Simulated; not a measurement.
# Cs2Cl2, r2SCANh: a self-consistent calculation at fixed positions

Program: an electronic-structure code (development build), plane waves with its own PAW datasets. The cell is strained, with displaced atoms. It was generated, and needn't be a real material.

## Input

Lengths are in Å, energies in eV and positions fractional. Keys for the starting density, mixing and convergence are left out.

```yaml
crystal:
  lattice:
    - [4.138732, 0.101847, -4.20908]
    - [0.067129, 4.205882, -0.034718]
    - [4.065986, 0.032411, 4.136334]
  atoms:
    - { symbol: Cs, position: [0.012724, 0.978384, 0.983275] }
    - { symbol: Cs, position: [0.424767, 0.008092, 0.50087] }
    - { symbol: Cl, position: [0.006995, 0.526886, 0.508207] }
    - { symbol: Cl, position: [0.488026, 0.482128, 0.052636] }
kpoints:
  mp_grid: { grid: [2, 3, 2], shift: [0, 0, 0] }
magnetization:
  spin_polarized: false
scf:
  occupations: { method: fermi_dirac }
hamiltonian:
  pseudopotentials: { kind: paw }
  xc: r2scanh
basis:
  ecutwfc: 500
```

## Result

The hybrid ran on the mesh above. Its free energy and density were then corrected to a 3×4×3 mesh, by adding the change that an r2SCAN run showed between the two meshes.

- Free energy: -13547.6898 eV per cell, -3386.9224 eV per atom (its zero depends on the PAW datasets)
- Valence electrons: 32
- k-points at the start of the run: 8
- Spin: not polarised

Electrons near each atom are the smooth valence density's integral over a sphere (radii in Å: Cs 1.40, Cl 1.28). The spheres may overlap, only waves up to 11 Å⁻¹ are summed, and the values aren't ionic charges.

| Atom | Electrons |
|---|---|
| Cs 1 | 6.69 |
| Cs 2 | 6.70 |
| Cl 3 | 6.24 |
| Cl 4 | 6.22 |

Long-wave Fourier components of the smooth valence density, as its integral over the cell times exp(-iG·r), in electrons:

| h k l | d, Å | Re | Im |
|---|---|---|---|
| 1 0 0 | 5.899 | 0.68 | -4.20 |
| 0 0 1 | 5.799 | -0.36 | -0.95 |
| 0 1 0 | 4.204 | -0.34 | 0.70 |
| 1 0 -1 | 4.172 | -0.64 | -0.70 |
| 1 0 1 | 4.100 | -0.77 | 4.03 |
| 1 1 0 | 3.481 | 0.35 | 0.34 |
| 0 1 1 | 3.422 | -0.11 | 1.10 |
| 0 1 -1 | 3.385 | 0.38 | -2.01 |
| 1 -1 0 | 3.369 | 0.43 | -3.30 |
| 1 1 -1 | 2.985 | 12.2 | 2.27 |
| 1 1 1 | 2.983 | 12.5 | 0.22 |
| 2 0 0 | 2.950 | 11.4 | 2.08 |
| 1 -1 -1 | 2.938 | 11.9 | 2.15 |
| 0 0 2 | 2.900 | 11.5 | -1.89 |

This state isn't known to be the ground state.
